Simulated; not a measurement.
# Ba3Si2Ge2, a composed functional: a self-consistent calculation at fixed positions

Program: an electronic-structure code (development build), plane waves with its own PAW datasets. The cell is a known structure type with other elements put in, at an estimated volume, with no exact symmetry. It was generated, and needn't be a real material.

## Input

Lengths are in Å, energies in eV and positions fractional. Keys for the starting density, mixing and convergence are left out.

```yaml
crystal:
  lattice:
    - [-0.16669781, -0.01245421, 5.09944919]
    - [4.2930698, 0.05084916, -0.13792519]
    - [2.34823695, 10.19395867, -2.64267123]
  atoms:
    - { symbol: Ba, position: [0.981153, 0.44349, 0.012771] }
    - { symbol: Si, position: [0.361626, 0.600544, 0.756317] }
    - { symbol: Si, position: [0.698261, 0.340234, 0.278613] }
    - { symbol: Ge, position: [0.480932, 0.976072, 0.905637] }
    - { symbol: Ge, position: [0.564977, 0.89012, 0.113723] }
    - { symbol: Ba, position: [0.217029, 0.828611, 0.389845] }
    - { symbol: Ba, position: [0.787141, 0.143022, 0.670534] }
kpoints:
  mp_grid: { grid: [4, 4, 2], shift: [0.0, 0.0, 0.5] }
magnetization:
  spin_polarized: false
scf:
  occupations: { method: fermi_dirac, width: 0.0125 }
  lower_state_search: "off"
hamiltonian:
  pseudopotentials: { kind: paw }
  xc:
    exchange: { pbe: { weight: 1.0, kappa: 1.148, mu: 0.2124 } }
    correlation: pbe
basis:
  ecutwfc: 420
```

## Result

- Free energy: -27707.9052 eV per cell, -3958.2722 eV per atom (its zero depends on the PAW datasets)
- Energy extrapolated to zero smearing: -27707.9038 eV per cell
- Valence electrons: 66
- k-points at the start of the run: 16
- Spin: not polarised

Electrons near each atom are the smooth valence density's integral over a sphere (radii in Å: Ba 1.40, Si 1.40, Ge 1.40). The spheres may overlap, only waves up to 11 Å⁻¹ are summed, and the values aren't ionic charges.

| Atom | Electrons |
|---|---|
| Ba 1 | 7.41 |
| Si 2 | 3.10 |
| Si 3 | 3.00 |
| Ge 4 | 13.24 |
| Ge 5 | 13.14 |
| Ba 6 | 7.36 |
| Ba 7 | 7.41 |

Long-wave Fourier components of the smooth valence density, as its integral over the cell times exp(-iG·r), in electrons:

| h k l | d, Å | Re | Im |
|---|---|---|---|
| 0 0 1 | 10.160 | 18.7 | 0.18 |
| 0 0 2 | 5.080 | 5.03 | 0.28 |
| 1 0 -1 | 4.943 | -12.4 | 4.85 |
| 1 0 0 | 4.934 | -16.2 | 4.54 |
| 0 1 1 | 4.213 | 14.7 | 5.38 |
| 0 1 0 | 4.174 | 17.9 | 6.99 |
| 1 0 -2 | 4.077 | -13.5 | -1.96 |
| 1 0 1 | 4.063 | -13.7 | 3.76 |
| 0 1 2 | 3.660 | 0.47 | 4.67 |
| 0 1 -1 | 3.584 | 1.19 | 2.35 |
| 1 -1 -1 | 3.388 | -11.1 | 10.5 |
| 0 0 3 | 3.387 | 3.30 | -3.81 |
| 1 -1 -2 | 3.235 | -20.8 | 5.20 |
| 1 -1 0 | 3.194 | -24.4 | 11.0 |

This state isn't known to be the ground state.
